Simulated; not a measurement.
# Si2As4Ti6, r2SCAN: a self-consistent calculation at fixed positions

Program: an electronic-structure code (development build), plane waves with its own PAW datasets. The cell is a known structure type with other elements put in, at an estimated volume. It was generated, and needn't be a real material.

## Input

Lengths are in Å, energies in eV and positions fractional. Keys for the starting density, mixing and convergence are left out.

```yaml
crystal:
  lattice:
    - [1.691538, 2.929825, 0.0]
    - [-1.691538, 2.929825, 0.0]
    - [0.0, 0.0, 19.462563]
  atoms:
    - { symbol: Si, position: [0.0, 0.0, 0.25] }
    - { symbol: Si, position: [0.0, 0.0, 0.75] }
    - { symbol: As, position: [0.3333, 0.3334, 0.57244] }
    - { symbol: As, position: [0.6666, 0.6667, 0.07244] }
    - { symbol: As, position: [0.3333, 0.3334, 0.92756] }
    - { symbol: As, position: [0.6667, 0.6667, 0.42756] }
    - { symbol: Ti, position: [0.3333, 0.3334, 0.1348] }
    - { symbol: Ti, position: [0.6666, 0.6667, 0.6348] }
    - { symbol: Ti, position: [0.3333, 0.3334, 0.3652] }
    - { symbol: Ti, position: [0.6667, 0.6667, 0.8652] }
    - { symbol: Ti, position: [0.0, 0.0, 0.0] }
    - { symbol: Ti, position: [0.0, 0.0, 0.5] }
kpoints:
  mp_grid: { grid: [6, 6, 1], shift: [0.0, 0.0, 0.0] }
magnetization:
  spin_polarized: false
scf:
  occupations: { method: fermi_dirac }
  lower_state_search: "off"
hamiltonian:
  pseudopotentials: { kind: paw }
  xc: r2scan
basis:
  ecutwfc: 500
```

## Result

- Free energy: -35766.3517 eV per cell, -2980.5293 eV per atom (its zero depends on the PAW datasets)
- Energy extrapolated to zero smearing: -35766.2210 eV per cell
- Valence electrons: 140
- k-points at the start of the run: 13
- Spin: not polarised

Electrons near each atom are the smooth valence density's integral over a sphere (radii in Å: Si 1.40, As 1.40, Ti 1.40). The spheres may overlap, only waves up to 11 Å⁻¹ are summed, and the values aren't ionic charges.

| Atom | Electrons |
|---|---|
| Si 1 | 2.91 |
| Si 2 | 2.91 |
| As 3 | 15.07 |
| As 4 | 15.07 |
| As 5 | 15.07 |
| As 6 | 15.07 |
| Ti 7 | 11.26 |
| Ti 8 | 11.26 |
| Ti 9 | 11.26 |
| Ti 10 | 11.26 |
| Ti 11 | 11.56 |
| Ti 12 | 11.56 |

Long-wave Fourier components of the smooth valence density, as its integral over the cell times exp(-iG·r), in electrons:

| h k l | d, Å | Re | Im |
|---|---|---|---|
| 0 0 2 | 9.731 | 45.2 | 0.00 |
| 0 0 4 | 4.866 | -25.8 | 0.00 |
| 0 0 6 | 3.244 | -14.9 | 0.00 |
| 0 1 0 | 2.930 | -18.0 | 0.01 |
| 1 1 0 | 2.930 | -18.0 | 0.01 |
| 1 0 0 | 2.930 | -18.0 | -0.01 |
| 0 1 1 | 2.897 | -3.26 | 0.00 |
| 0 1 -1 | 2.897 | 3.26 | 0.00 |
| 1 1 1 | 2.897 | 3.26 | 0.00 |
| 1 1 -1 | 2.897 | -3.26 | 0.00 |
| 1 0 1 | 2.897 | -3.26 | 0.00 |
| 1 0 -1 | 2.897 | 3.26 | 0.00 |
| 0 1 2 | 2.805 | 2.03 | 0.00 |
| 0 1 -2 | 2.805 | 2.03 | 0.00 |

This state isn't known to be the ground state.
